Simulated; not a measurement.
# O8Fe4Mn2, a composed functional: a self-consistent calculation at fixed positions

Program: an electronic-structure code (development build), plane waves with its own PAW datasets. The cell is disordered. It was generated, and needn't be a real material.

## Input

Lengths are in Å, energies in eV and positions fractional. Keys for the starting density, mixing and convergence are left out.

```yaml
crystal:
  lattice:
    - [4.27202, -0.571421, 0.274658]
    - [0.18811, 5.369922, 1.055618]
    - [-0.088534, -1.044392, 6.552064]
  atoms:
    - { symbol: O, position: [0.312274, 0.066359, 0.250288] }
    - { symbol: O, position: [0.759559, 0.989178, 0.080756] }
    - { symbol: O, position: [0.147005, 0.492064, 0.692954] }
    - { symbol: O, position: [0.471371, 0.311566, 0.084314] }
    - { symbol: O, position: [0.2403, 0.262109, 0.869318] }
    - { symbol: O, position: [0.613361, 0.822809, 0.857876] }
    - { symbol: O, position: [0.307513, 0.207677, 0.579688] }
    - { symbol: O, position: [0.419701, 0.76896, 0.143125] }
    - { symbol: Fe, position: [0.147942, 0.879816, 0.763138] }
    - { symbol: Fe, position: [0.198131, 0.457552, 0.340079] }
    - { symbol: Fe, position: [0.858718, 0.599725, 0.060127] }
    - { symbol: Fe, position: [0.628724, 0.620347, 0.575989] }
    - { symbol: Mn, position: [0.761555, 0.07446, 0.408989] }
    - { symbol: Mn, position: [0.742512, 0.224747, 0.797671] }
kpoints:
  mp_grid: { grid: [4, 4, 3], shift: [0.5, 0.5, 0.0] }
magnetization:
  spin_polarized: false
scf:
  occupations: { method: fermi_dirac }
  lower_state_search: "off"
hamiltonian:
  pseudopotentials: { kind: paw }
  xc:
    exchange: { pbe: { weight: 1.0, kappa: 0.622, mu: 0.1163 } }
    correlation: pbe
basis:
  ecutwfc: 420
```

## Result

- Free energy: -29918.4063 eV per cell, -2137.0290 eV per atom (its zero depends on the PAW datasets)
- Energy extrapolated to zero smearing: -29917.9427 eV per cell
- Valence electrons: 142
- k-points at the start of the run: 24
- Spin: not polarised

Electrons near each atom are the smooth valence density's integral over a sphere (radii in Å: O 0.95, Fe 1.40, Mn 1.40). The spheres may overlap, only waves up to 11 Å⁻¹ are summed, and the values aren't ionic charges.

| Atom | Electrons |
|---|---|
| O 1 | 5.32 |
| O 2 | 5.40 |
| O 3 | 5.43 |
| O 4 | 5.39 |
| O 5 | 5.41 |
| O 6 | 5.45 |
| O 7 | 5.43 |
| O 8 | 5.34 |
| Fe 9 | 15.36 |
| Fe 10 | 15.36 |
| Fe 11 | 15.30 |
| Fe 12 | 15.25 |
| Mn 13 | 13.99 |
| Mn 14 | 14.33 |

Long-wave Fourier components of the smooth valence density, as the integral over the cell of the density times exp(-iG·r), in electrons:

| h k l | d, Å | Re | Im |
|---|---|---|---|
| 0 0 1 | 6.613 | 0.08 | 10.1 |
| 0 1 0 | 5.452 | -4.39 | -2.28 |
| 0 1 1 | 4.295 | 0.17 | 12.7 |
| 1 0 0 | 4.292 | -1.56 | 7.58 |
| 0 1 -1 | 4.123 | 4.90 | -0.63 |
| 1 0 1 | 3.728 | 1.71 | 9.06 |
| 1 -1 0 | 3.523 | 1.46 | 4.90 |
| 1 0 -1 | 3.485 | 7.48 | 3.41 |
| 0 0 2 | 3.307 | -8.88 | 0.75 |
| 1 1 0 | 3.239 | -6.75 | 8.01 |
| 1 -1 1 | 3.154 | 6.22 | -17.4 |
| 1 -1 -1 | 3.067 | -21.9 | -18.9 |
| 1 1 1 | 3.006 | 6.67 | 15.6 |
| 0 1 2 | 2.881 | 8.35 | 19.6 |

This state isn't known to be the ground state. Spin polarisation was switched off, and a magnetic state may lie much lower.
